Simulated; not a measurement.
# Li2ZrSO6, PBE: a self-consistent calculation at fixed positions

Program: an electronic-structure code (development build), plane waves with its own PAW datasets. The cell is a known structure type with other elements put in, then strained and with its atoms displaced. It was generated, and needn't be a real material.

## Input

Lengths are in Å, energies in eV and positions fractional. Keys for the starting density, mixing and convergence are left out.

```yaml
crystal:
  lattice:
    - [5.06577, 3.0e-05, 0.000389]
    - [-2.532859, 4.385286, -0.001448]
    - [-2.532529, 1.46046, 4.519745]
  atoms:
    - { symbol: Li, position: [0.291646, 0.714308, 0.873786] }
    - { symbol: Li, position: [0.765538, 0.241894, 0.292529] }
    - { symbol: Zr, position: [0.998149, 0.999443, 0.984699] }
    - { symbol: S, position: [0.5017, 0.517642, 0.495803] }
    - { symbol: O, position: [0.150588, 0.291306, 0.230457] }
    - { symbol: O, position: [0.716519, 0.627704, 0.227432] }
    - { symbol: O, position: [0.387155, 0.867914, 0.23747] }
    - { symbol: O, position: [0.248694, 0.391833, 0.71648] }
    - { symbol: O, position: [0.625049, 0.11074, 0.731835] }
    - { symbol: O, position: [0.885085, 0.764317, 0.746811] }
kpoints:
  mp_grid: { grid: [4, 4, 4], shift: [0.0, 0.0, 0.0] }
magnetization:
  spin_polarized: false
scf:
  occupations: { method: fermi_dirac, width: 0.0103 }
  lower_state_search: "off"
hamiltonian:
  pseudopotentials: { kind: paw }
  xc: pbe
basis:
  ecutwfc: 420
```

## Result

- Free energy: -8900.3707 eV per cell, -890.0371 eV per atom (its zero depends on the PAW datasets)
- Energy extrapolated to zero smearing: -8900.3707 eV per cell
- Valence electrons: 60
- k-points at the start of the run: 36
- Spin: not polarised

Electrons near each atom are the smooth valence density's integral over a sphere (radii in Å: Li 1.40, Zr 1.40, S 1.32, O 0.95). The spheres may overlap, only waves up to 11 Å⁻¹ are summed, and the values aren't ionic charges.

| Atom | Electrons |
|---|---|
| Li 1 | 3.61 |
| Li 2 | 3.40 |
| Zr 3 | 11.17 |
| S 4 | 5.78 |
| O 5 | 5.67 |
| O 6 | 5.69 |
| O 7 | 5.72 |
| O 8 | 5.68 |
| O 9 | 5.66 |
| O 10 | 5.73 |

Long-wave Fourier components of the smooth valence density, as its integral over the cell times exp(-iG·r), in electrons:

| h k l | d, Å | Re | Im |
|---|---|---|---|
| 0 0 1 | 4.520 | 5.55 | 0.06 |
| 1 0 0 | 4.173 | 2.38 | -0.42 |
| 0 1 0 | 4.173 | 3.11 | 1.49 |
| 1 -1 -1 | 4.173 | 3.51 | -0.92 |
| 1 -1 0 | 3.684 | 10.4 | 4.36 |
| 1 0 -1 | 3.683 | 10.8 | -3.73 |
| 0 1 1 | 3.681 | 9.93 | 4.98 |
| 0 1 -1 | 2.683 | 6.37 | 0.79 |
| 1 0 1 | 2.682 | 5.93 | 0.66 |
| 1 -1 -2 | 2.682 | 4.50 | 0.65 |
| 2 -1 -1 | 2.533 | -1.48 | 0.33 |
| 1 1 0 | 2.532 | -1.41 | 1.30 |
| 1 -2 -1 | 2.532 | -0.26 | 0.69 |
| 1 -1 1 | 2.307 | 3.06 | 0.42 |

This state isn't known to be the ground state.
